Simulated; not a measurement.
# GaB3Ba2, r2SCAN: a self-consistent calculation at fixed positions

Program: an electronic-structure code (development build), plane waves with its own PAW datasets. The cell is a crystal's, with a point defect. It was generated, and needn't be a real material.

## Input

Lengths are in Å, energies in eV and positions fractional. Keys for the starting density, mixing and convergence are left out.

```yaml
crystal:
  lattice:
    - [-1.56372, 5.26258, 4.281131]
    - [3.389043, 0.085614, 0.001954]
    - [1.734948, 1.713032, -4.160167]
  atoms:
    - { symbol: Ga, position: [0.146249, 0.319853, 0.501923] }
    - { symbol: B, position: [0.666596, 0.321246, 0.007776] }
    - { symbol: B, position: [0.342736, 0.678357, 0.003966] }
    - { symbol: B, position: [0.849719, 0.6554, 0.506141] }
    - { symbol: Ba, position: [0.991664, 0.001493, 0.006424] }
    - { symbol: Ba, position: [0.493895, 0.96391, 0.519418] }
kpoints:
  mp_grid: { grid: [3, 6, 4], shift: [0.5, 0.5, 0.0] }
magnetization:
  spin_polarized: false
scf:
  occupations: { method: cold, width: 0.0322 }
  lower_state_search: "off"
hamiltonian:
  pseudopotentials: { kind: paw }
  xc: r2scan
basis:
  ecutwfc: 500
```

## Result

- Free energy: -16177.9714 eV per cell, -2696.3286 eV per atom (its zero depends on the PAW datasets)
- Energy extrapolated to zero smearing: -16177.9710 eV per cell
- Valence electrons: 42
- k-points at the start of the run: 36
- Spin: not polarised

Electrons near each atom are the smooth valence density's integral over a sphere (radii in Å: Ga 1.40, B 1.15, Ba 1.40). The spheres may overlap, only waves up to 11 Å⁻¹ are summed, and the values aren't ionic charges.

| Atom | Electrons |
|---|---|
| Ga 1 | 12.24 |
| B 2 | 2.32 |
| B 3 | 2.35 |
| B 4 | 2.36 |
| Ba 5 | 7.75 |
| Ba 6 | 7.65 |

Long-wave Fourier components of the smooth valence density, as its integral over the cell times exp(-iG·r), in electrons:

| h k l | d, Å | Re | Im |
|---|---|---|---|
| 1 0 0 | 6.513 | 5.99 | -7.15 |
| 0 0 1 | 4.285 | -8.57 | 0.53 |
| 1 0 -1 | 4.189 | 1.17 | 8.02 |
| 2 0 0 | 3.257 | 3.50 | -6.89 |
| 1 0 1 | 3.177 | -0.53 | 6.19 |
| 1 -1 -1 | 3.139 | 1.07 | -6.83 |
| 0 1 0 | 3.139 | 1.24 | -6.42 |
| 2 0 -1 | 3.062 | 1.63 | 7.46 |
| 0 1 1 | 3.046 | 3.54 | 6.60 |
| 1 -1 0 | 2.933 | 3.26 | 7.61 |
| 1 1 0 | 2.733 | -7.27 | -2.46 |
| 2 -1 -1 | 2.651 | -7.30 | -0.87 |
| 1 1 1 | 2.490 | 15.0 | 1.76 |
| 2 -1 0 | 2.370 | 13.8 | 0.96 |

This state isn't known to be the ground state.
